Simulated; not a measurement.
# Eu2O2C2, PBE: a self-consistent calculation at fixed positions

Program: an electronic-structure code (development build), plane waves with its own PAW datasets. The cell is a known structure type with other elements put in, at an estimated volume. It was generated, and needn't be a real material.

## Input

Lengths are in Å, energies in eV and positions fractional. Keys for the starting density, mixing and convergence are left out.

```yaml
crystal:
  lattice:
    - [3.445284, 0.0, 0.0]
    - [0.0, 3.445284, 0.0]
    - [0.0, 0.0, 7.037194]
  atoms:
    - { symbol: Eu, position: [0.0, 0.5, 0.145] }
    - { symbol: Eu, position: [0.5, 0.0, 0.855] }
    - { symbol: O, position: [0.0, 0.0, 0.0] }
    - { symbol: O, position: [0.5, 0.5, 0.0] }
    - { symbol: C, position: [0.0, 0.5, 0.66] }
    - { symbol: C, position: [0.5, 0.0, 0.34] }
kpoints:
  mp_grid: { grid: [5, 5, 3], shift: [0.0, 0.0, 0.0] }
magnetization:
  spin_polarized: false
scf:
  occupations: { method: fermi_dirac }
  lower_state_search: "off"
hamiltonian:
  pseudopotentials: { kind: paw }
  xc: pbe
basis:
  ecutwfc: 420
```

## Result

- Free energy: -19150.1753 eV per cell, -3191.6959 eV per atom (its zero depends on the PAW datasets)
- Energy extrapolated to zero smearing: -19149.7058 eV per cell
- Valence electrons: 54
- k-points at the start of the run: 12
- Spin: not polarised

Electrons near each atom are the smooth valence density's integral over a sphere (radii in Å: Eu 1.40, O 0.95, C 1.06). The spheres may overlap, only waves up to 11 Å⁻¹ are summed, and the values aren't ionic charges.

| Atom | Electrons |
|---|---|
| Eu 1 | 15.73 |
| Eu 2 | 15.73 |
| O 3 | 6.03 |
| O 4 | 6.03 |
| C 5 | 3.11 |
| C 6 | 3.11 |

Long-wave Fourier components of the smooth valence density, as its integral over the cell times exp(-iG·r), in electrons:

| h k l | d, Å | Re | Im |
|---|---|---|---|
| 0 0 1 | 7.037 | 25.8 | 0.00 |
| 0 0 2 | 3.519 | 2.02 | 0.00 |
| 0 1 1 | 3.094 | 0.00 | 11.7 |
| 0 1 -1 | 3.094 | 0.00 | -11.7 |
| 1 0 1 | 3.094 | 0.00 | -11.7 |
| 1 0 -1 | 3.094 | 0.00 | 11.7 |
| 0 1 2 | 2.462 | 0.00 | 18.2 |
| 0 1 -2 | 2.462 | 0.00 | -18.2 |
| 1 0 2 | 2.462 | 0.00 | -18.2 |
| 1 0 -2 | 2.462 | 0.00 | 18.2 |
| 1 1 0 | 2.436 | -10.8 | 0.00 |
| 1 -1 0 | 2.436 | -10.8 | 0.00 |
| 0 0 3 | 2.346 | -3.13 | 0.00 |
| 1 1 1 | 2.302 | -0.09 | 0.00 |

This state isn't known to be the ground state.
